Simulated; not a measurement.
# Se4Ir4Nb2, PBE: a self-consistent calculation at fixed positions

Program: an electronic-structure code (development build), plane waves with its own PAW datasets. The cell is a known structure type with other elements put in, at an estimated volume. It was generated, and needn't be a real material.

## Input

Lengths are in Å, energies in eV and positions fractional. Keys for the starting density, mixing and convergence are left out.

```yaml
crystal:
  lattice:
    - [3.089916, 5.267839, 0.0]
    - [-3.03159, 5.267839, 0.0]
    - [-0.069267, -2.896928, 6.070596]
  atoms:
    - { symbol: Se, position: [0.0388, 0.7434, 0.1332] }
    - { symbol: Se, position: [0.9612, 0.2566, 0.8668] }
    - { symbol: Ir, position: [0.6519, 0.582, 0.2301] }
    - { symbol: Ir, position: [0.3481, 0.418, 0.7699] }
    - { symbol: Se, position: [0.0907, 0.0785, 0.3254] }
    - { symbol: Se, position: [0.9093, 0.9215, 0.6746] }
    - { symbol: Nb, position: [0.2534, 0.8742, 0.0003] }
    - { symbol: Nb, position: [0.7466, 0.1258, 0.9997] }
    - { symbol: Ir, position: [0.5222, 0.8284, 0.77] }
    - { symbol: Ir, position: [0.4778, 0.1716, 0.23] }
kpoints:
  mp_grid: { grid: [4, 4, 3], shift: [0.5, 0.0, 0.0] }
magnetization:
  spin_polarized: false
scf:
  occupations: { method: fermi_dirac }
  lower_state_search: "off"
hamiltonian:
  pseudopotentials: { kind: paw }
  xc: pbe
basis:
  ecutwfc: 420
```

## Result

- Free energy: -78708.6391 eV per cell, -7870.8639 eV per atom (its zero depends on the PAW datasets)
- Energy extrapolated to zero smearing: -78708.4726 eV per cell
- Valence electrons: 158
- k-points at the start of the run: 24
- Spin: not polarised

Electrons near each atom are the smooth valence density's integral over a sphere (radii in Å: Se 1.40, Ir 1.40, Nb 1.40). The spheres may overlap, only waves up to 11 Å⁻¹ are summed, and the values aren't ionic charges.

| Atom | Electrons |
|---|---|
| Se 1 | 15.70 |
| Se 2 | 15.70 |
| Ir 3 | 15.82 |
| Ir 4 | 15.82 |
| Se 5 | 15.66 |
| Se 6 | 15.66 |
| Nb 7 | 12.47 |
| Nb 8 | 12.47 |
| Ir 9 | 15.81 |
| Ir 10 | 15.81 |

Long-wave Fourier components of the smooth valence density, as its integral over the cell times exp(-iG·r), in electrons:

| h k l | d, Å | Re | Im |
|---|---|---|---|
| 0 0 1 | 6.071 | 35.4 | 0.00 |
| 1 0 0 | 5.150 | 5.32 | 0.00 |
| 0 1 0 | 5.144 | 26.3 | 0.00 |
| 1 1 -1 | 4.907 | 16.3 | 0.00 |
| 1 1 0 | 4.754 | 18.9 | 0.00 |
| 1 0 -1 | 4.497 | 0.98 | 0.00 |
| 0 1 -1 | 4.451 | 2.49 | 0.00 |
| 0 1 1 | 3.549 | -1.11 | 0.00 |
| 1 0 1 | 3.530 | 1.05 | 0.00 |
| 1 1 -2 | 3.277 | -23.6 | 0.00 |
| 1 1 1 | 3.143 | 1.76 | 0.00 |
| 1 -1 0 | 3.061 | 16.9 | 0.00 |
| 2 1 -1 | 3.043 | 6.37 | 0.00 |
| 0 0 2 | 3.035 | -40.1 | 0.00 |

This state isn't known to be the ground state.
